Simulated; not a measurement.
# ErSe, a composed functional: a self-consistent calculation at fixed positions

Program: an electronic-structure code (development build), plane waves with its own PAW datasets. The cell is a known structure type with other elements put in, at an estimated volume. It was generated, and needn't be a real material.

## Input

Lengths are in Å, energies in eV and positions fractional. Keys for the starting density, mixing and convergence are left out.

```yaml
crystal:
  lattice:
    - [0.0, 2.825993, 2.825993]
    - [2.825993, 0.0, 2.825993]
    - [2.825993, 2.825993, 0.0]
  atoms:
    - { symbol: Er, position: [0.0, 0.0, 0.0] }
    - { symbol: Se, position: [0.5, 0.5, 0.5] }
kpoints:
  mp_grid: { grid: [3, 3, 3], shift: [0, 0, 0] }
magnetization:
  spin_polarized: false
scf:
  occupations: { method: fermi_dirac }
hamiltonian:
  pseudopotentials: { kind: paw }
  xc: { exchange: pbesol, correlation: pbesol, exx: { coeff: 0.294 } }
basis:
  ecutwfc: 420
```

## Result

The hybrid ran on the mesh above. Its free energy and density were then corrected to a 6×6×6 mesh, by adding the change that a PBEsol run showed between the two meshes.

- Free energy: -17450.4782 eV per cell, -8725.2391 eV per atom (its zero depends on the PAW datasets)
- Valence electrons: 38
- Spin: not polarised

Electrons near each atom are the smooth valence density's integral over a sphere (radii in Å: Er 1.40, Se 1.40). The spheres may overlap, only waves up to 11 Å⁻¹ are summed, and the values aren't ionic charges.

| Atom | Electrons |
|---|---|
| Er 1 | 20.19 |
| Se 2 | 15.29 |

Long-wave Fourier components of the smooth valence density, as its integral over the cell times exp(-iG·r), in electrons:

| h k l | d, Å | Re | Im |
|---|---|---|---|
| 0 0 1 | 3.263 | 3.89 | 0.00 |
| 0 1 0 | 3.263 | 3.88 | 0.00 |
| 1 0 0 | 3.263 | 3.88 | 0.00 |
| 1 1 1 | 3.263 | 3.89 | 0.00 |
| 0 1 1 | 2.826 | 24.7 | 0.00 |
| 1 0 1 | 2.826 | 24.7 | 0.00 |
| 1 1 0 | 2.826 | 24.7 | 0.00 |
| 0 1 -1 | 1.998 | 18.1 | 0.00 |
| 1 0 -1 | 1.998 | 18.1 | 0.00 |
| 1 1 2 | 1.998 | 18.1 | 0.00 |
| 1 2 1 | 1.998 | 18.1 | 0.00 |
| 1 -1 0 | 1.998 | 18.1 | 0.00 |
| 2 1 1 | 1.998 | 18.1 | 0.00 |
| 1 1 -1 | 1.704 | 1.97 | 0.00 |

This state isn't known to be the ground state.
